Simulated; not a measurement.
# Sr2MoFeO6, r2SCAN with spin-orbit coupling: a self-consistent calculation at fixed positions

Program: an electronic-structure code (development build), plane waves with its own PAW datasets. The cell is strained, with displaced atoms. It was generated, and needn't be a real material.

## Input

Lengths are in Å, energies in eV and positions fractional. Keys for the starting density, mixing and convergence are left out.

```yaml
crystal:
  lattice:
    - [-0.045864, 5.650365, 0.076561]
    - [5.61503, -0.045864, -0.014726]
    - [2.795031, 2.747932, -3.965662]
  atoms:
    - { symbol: Sr, position: [0.71065, 0.267006, 0.510146] }
    - { symbol: Sr, position: [0.223884, 0.771561, 0.523366] }
    - { symbol: Mo, position: [0.454933, 0.435347, 0.077215] }
    - { symbol: Fe, position: [0.988486, 0.039263, 0.95543] }
    - { symbol: O, position: [0.202691, 0.21002, 0.53735] }
    - { symbol: O, position: [0.828844, 0.816158, 0.408444] }
    - { symbol: O, position: [0.25832, 0.261007, 0.96504] }
    - { symbol: O, position: [0.232016, 0.739901, 0.026817] }
    - { symbol: O, position: [0.785285, 0.764649, 0.964682] }
    - { symbol: O, position: [0.773635, 0.249675, 0.014334] }
kpoints:
  mp_grid: { grid: [4, 4, 5], shift: [0.0, 0.0, 0.0] }
magnetization:
  noncollinear: true
  spin_orbit: true
scf:
  occupations: { method: methfessel_paxton, width: 0.0108 }
hamiltonian:
  pseudopotentials: { kind: paw_fr }
  xc: r2scan
basis:
  ecutwfc: 500
```

## Result

- Free energy: -19964.3988 eV per cell, -1996.4399 eV per atom (its zero depends on the PAW datasets)
- Energy extrapolated to zero smearing: -19964.3988 eV per cell
- Valence electrons: 86
- k-points at the start of the run: 42
- Spin: spinor wavefunctions, with every site's spin moment under 0.01 μB

Electrons near each atom are the smooth valence density's integral over a sphere (radii in Å: Sr 1.40, Mo 1.40, Fe 1.40, O 0.95). The spheres may overlap, only waves up to 11 Å⁻¹ are summed, and the values aren't ionic charges.

| Atom | Electrons |
|---|---|
| Sr 1 | 8.01 |
| Sr 2 | 8.07 |
| Mo 3 | 12.95 |
| Fe 4 | 17.71 |
| O 5 | 5.90 |
| O 6 | 5.65 |
| O 7 | 5.71 |
| O 8 | 5.62 |
| O 9 | 5.69 |
| O 10 | 5.77 |

Long-wave Fourier components of the smooth valence density, as the integral over the cell of the density times exp(-iG·r), in electrons:

| h k l | d, Å | Re | Im |
|---|---|---|---|
| 1 0 0 | 4.672 | 9.45 | -2.48 |
| 0 1 1 | 4.604 | 3.37 | 1.44 |
| 0 1 0 | 4.583 | 7.11 | -7.39 |
| 1 0 1 | 4.555 | 5.59 | 6.57 |
| 1 -1 0 | 4.014 | 20.4 | -1.35 |
| 0 0 1 | 3.995 | 19.5 | -0.34 |
| 1 1 1 | 3.950 | 19.5 | 2.20 |
| 1 -1 -1 | 2.865 | 17.7 | 5.12 |
| 1 1 0 | 2.831 | 18.5 | 6.64 |
| 2 0 1 | 2.824 | 16.2 | 9.34 |
| 0 2 1 | 2.807 | 16.3 | -2.90 |
| 1 -1 1 | 2.800 | 14.8 | 5.67 |
| 1 1 2 | 2.788 | 16.5 | -4.25 |
| 2 -1 0 | 2.439 | 6.52 | 2.57 |

A later search on this cell and these settings reached a state 47 meV per atom lower, so the state above isn't the ground state.
